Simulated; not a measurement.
# Be4O4Tl2, PBE: a self-consistent calculation at fixed positions

Program: an electronic-structure code (development build), plane waves with its own PAW datasets. The cell is disordered. It was generated, and needn't be a real material.

## Input

Lengths are in Å, energies in eV and positions fractional. Keys for the starting density, mixing and convergence are left out.

```yaml
crystal:
  lattice:
    - [5.959954, -0.983527, -0.479102]
    - [-0.503777, 3.925188, -0.247658]
    - [0.785975, 0.110027, 5.158635]
  atoms:
    - { symbol: Be, position: [0.992114, 0.826926, 0.303905] }
    - { symbol: Be, position: [0.638446, 0.614262, 0.50766] }
    - { symbol: Be, position: [0.934837, 0.631114, 0.756453] }
    - { symbol: Be, position: [0.486398, 0.527946, 0.920514] }
    - { symbol: O, position: [0.299689, 0.877065, 0.045809] }
    - { symbol: O, position: [0.991883, 0.148209, 0.666571] }
    - { symbol: O, position: [0.108704, 0.421138, 0.000565] }
    - { symbol: O, position: [0.2839, 0.287222, 0.230119] }
    - { symbol: Tl, position: [0.348465, 0.991429, 0.594146] }
    - { symbol: Tl, position: [0.713531, 0.164744, 0.147285] }
kpoints:
  mp_grid: { grid: [3, 5, 4], shift: [0.5, 0.5, 0.0] }
magnetization:
  spin_polarized: false
scf:
  occupations: { method: fermi_dirac, width: 0.0258 }
  lower_state_search: "off"
hamiltonian:
  pseudopotentials: { kind: paw }
  xc: pbe
basis:
  ecutwfc: 420
```

## Result

- Free energy: -25514.5216 eV per cell, -2551.4522 eV per atom (its zero depends on the PAW datasets)
- Energy extrapolated to zero smearing: -25514.5148 eV per cell
- Valence electrons: 58
- k-points at the start of the run: 31
- Spin: not polarised

Electrons near each atom are the smooth valence density's integral over a sphere (radii in Å: Be 1.31, O 0.95, Tl 1.40). The spheres may overlap, only waves up to 11 Å⁻¹ are summed, and the values aren't ionic charges.

| Atom | Electrons |
|---|---|
| Be 1 | 1.56 |
| Be 2 | 1.75 |
| Be 3 | 1.69 |
| Be 4 | 1.71 |
| O 5 | 5.48 |
| O 6 | 5.46 |
| O 7 | 5.44 |
| O 8 | 5.46 |
| Tl 9 | 11.42 |
| Tl 10 | 11.40 |

Long-wave Fourier components of the smooth valence density, as its integral over the cell times exp(-iG·r), in electrons:

| h k l | d, Å | Re | Im |
|---|---|---|---|
| 1 0 0 | 5.808 | -1.33 | -10.5 |
| 0 0 1 | 5.203 | 5.51 | -3.89 |
| 1 0 1 | 3.979 | 6.37 | 5.96 |
| 0 1 0 | 3.802 | 12.1 | -12.5 |
| 1 0 -1 | 3.779 | -1.58 | -2.40 |
| 1 -1 0 | 3.685 | -9.93 | 1.15 |
| 0 1 -1 | 3.135 | -0.66 | -5.04 |
| 1 -1 1 | 3.119 | -5.67 | 8.28 |
| 0 1 1 | 3.009 | -11.2 | 0.48 |
| 1 -1 -1 | 2.906 | -7.46 | 4.40 |
| 2 0 0 | 2.904 | -9.41 | 3.89 |
| 1 1 0 | 2.840 | -2.00 | -5.54 |
| 2 -1 0 | 2.697 | -0.47 | 6.95 |
| 0 0 2 | 2.602 | 1.94 | -17.1 |

This state isn't known to be the ground state.
